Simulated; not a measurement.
# F2Ba2O2Pd, PBE: a self-consistent calculation at fixed positions

Program: an electronic-structure code (development build), plane waves with its own PAW datasets. The cell is disordered. It was generated, and needn't be a real material.

## Input

Lengths are in Å, energies in eV and positions fractional. Keys for the starting density, mixing and convergence are left out.

```yaml
crystal:
  lattice:
    - [4.805603, -0.331348, -0.48572]
    - [0.352993, 5.016484, -0.223492]
    - [-0.191072, 0.620556, 5.441704]
  atoms:
    - { symbol: F, position: [0.678622, 0.907369, 0.675067] }
    - { symbol: F, position: [0.368682, 0.145226, 0.765141] }
    - { symbol: Ba, position: [0.954553, 0.454102, 0.461948] }
    - { symbol: Ba, position: [0.387702, 0.665091, 0.998598] }
    - { symbol: O, position: [0.296274, 0.889698, 0.473409] }
    - { symbol: O, position: [0.028761, 0.950251, 0.658265] }
    - { symbol: Pd, position: [0.868017, 0.150893, 0.969178] }
kpoints:
  mp_grid: { grid: [4, 4, 4], shift: [0.0, 0.0, 0.0] }
magnetization:
  spin_polarized: false
scf:
  occupations: { method: fermi_dirac }
  lower_state_search: "off"
hamiltonian:
  pseudopotentials: { kind: paw }
  xc: pbe
basis:
  ecutwfc: 420
```

## Result

- Free energy: -21618.1234 eV per cell, -3088.3033 eV per atom (its zero depends on the PAW datasets)
- Energy extrapolated to zero smearing: -21618.0598 eV per cell
- Valence electrons: 64
- k-points at the start of the run: 36
- Spin: not polarised

Electrons near each atom are the smooth valence density's integral over a sphere (radii in Å: F 0.96, Ba 1.40, O 0.95, Pd 1.40). The spheres may overlap, only waves up to 11 Å⁻¹ are summed, and the values aren't ionic charges.

| Atom | Electrons |
|---|---|
| F 1 | 6.67 |
| F 2 | 6.67 |
| Ba 3 | 7.40 |
| Ba 4 | 7.38 |
| O 5 | 5.41 |
| O 6 | 5.46 |
| Pd 7 | 17.18 |

Long-wave Fourier components of the smooth valence density, as the integral over the cell of the density times exp(-iG·r), in electrons:

| h k l | d, Å | Re | Im |
|---|---|---|---|
| 0 0 1 | 5.412 | 4.79 | 17.5 |
| 0 1 0 | 5.022 | 18.2 | -5.21 |
| 1 0 0 | 4.792 | 8.09 | 3.64 |
| 1 0 -1 | 3.872 | 2.28 | 9.31 |
| 0 1 1 | 3.813 | 4.34 | 2.52 |
| 0 1 -1 | 3.563 | -1.53 | -24.8 |
| 1 1 0 | 3.494 | 9.08 | -5.77 |
| 1 -1 0 | 3.440 | -5.94 | 11.9 |
| 1 0 1 | 3.358 | -0.97 | 6.10 |
| 1 -1 -1 | 3.122 | 2.19 | 9.73 |
| 1 1 -1 | 3.015 | 19.4 | 5.13 |
| 1 1 1 | 2.862 | 9.88 | -1.82 |
| 1 -1 1 | 2.725 | 1.07 | 18.9 |
| 0 0 2 | 2.706 | 9.38 | -0.11 |

This state isn't known to be the ground state.
